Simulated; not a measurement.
# Hf2Ru2Ge2, r2SCAN: a self-consistent calculation at fixed positions

Program: an electronic-structure code (development build), plane waves with its own PAW datasets. The cell is a known structure type with other elements put in, at an estimated volume. It was generated, and needn't be a real material.

## Input

Lengths are in Å, energies in eV and positions fractional. Keys for the starting density, mixing and convergence are left out.

```yaml
crystal:
  lattice:
    - [3.44982479, 0.0, 0.0]
    - [0.0, 3.44982479, 0.0]
    - [0.0, 0.0, 7.74634384]
  atoms:
    - { symbol: Hf, position: [0.0, 0.5, 0.244] }
    - { symbol: Hf, position: [0.5, 0.0, 0.756] }
    - { symbol: Ru, position: [0.0, 0.5, 0.623] }
    - { symbol: Ru, position: [0.5, 0.0, 0.377] }
    - { symbol: Ge, position: [0.0, 0.0, 0.0] }
    - { symbol: Ge, position: [0.5, 0.5, 0.0] }
kpoints:
  mp_grid: { grid: [5, 5, 3], shift: [0.5, 0.5, 0.0] }
magnetization:
  spin_polarized: false
scf:
  occupations: { method: fermi_dirac }
  lower_state_search: "off"
hamiltonian:
  pseudopotentials: { kind: paw }
  xc: r2scan
basis:
  ecutwfc: 500
```

## Result

- Free energy: -51850.0434 eV per cell, -8641.6739 eV per atom (its zero depends on the PAW datasets)
- Energy extrapolated to zero smearing: -51849.9427 eV per cell
- Valence electrons: 112
- k-points at the start of the run: 12
- Spin: not polarised

Electrons near each atom are the smooth valence density's integral over a sphere (radii in Å: Hf 1.40, Ru 1.40, Ge 1.40). The spheres may overlap, only waves up to 11 Å⁻¹ are summed, and the values aren't ionic charges.

| Atom | Electrons |
|---|---|
| Hf 1 | 24.63 |
| Hf 2 | 24.63 |
| Ru 3 | 15.20 |
| Ru 4 | 15.20 |
| Ge 5 | 13.87 |
| Ge 6 | 13.87 |

Long-wave Fourier components of the smooth valence density, as the integral over the cell of the density times exp(-iG·r), in electrons:

| h k l | d, Å | Re | Im |
|---|---|---|---|
| 0 0 1 | 7.746 | 6.87 | 0.00 |
| 0 0 2 | 3.873 | -17.6 | 0.00 |
| 0 1 1 | 3.151 | 0.00 | 21.9 |
| 0 1 -1 | 3.151 | 0.00 | -21.9 |
| 1 0 1 | 3.151 | 0.00 | -21.9 |
| 1 0 -1 | 3.151 | 0.00 | 21.9 |
| 0 0 3 | 2.582 | 25.4 | 0.00 |
| 0 1 2 | 2.576 | 0.00 | 18.9 |
| 0 1 -2 | 2.576 | 0.00 | -18.9 |
| 1 0 2 | 2.576 | 0.00 | -18.9 |
| 1 0 -2 | 2.576 | 0.00 | 18.9 |
| 1 1 0 | 2.439 | -28.1 | 0.00 |
| 1 -1 0 | 2.439 | -28.1 | 0.00 |
| 1 1 1 | 2.327 | 25.8 | 0.00 |

This state isn't known to be the ground state.
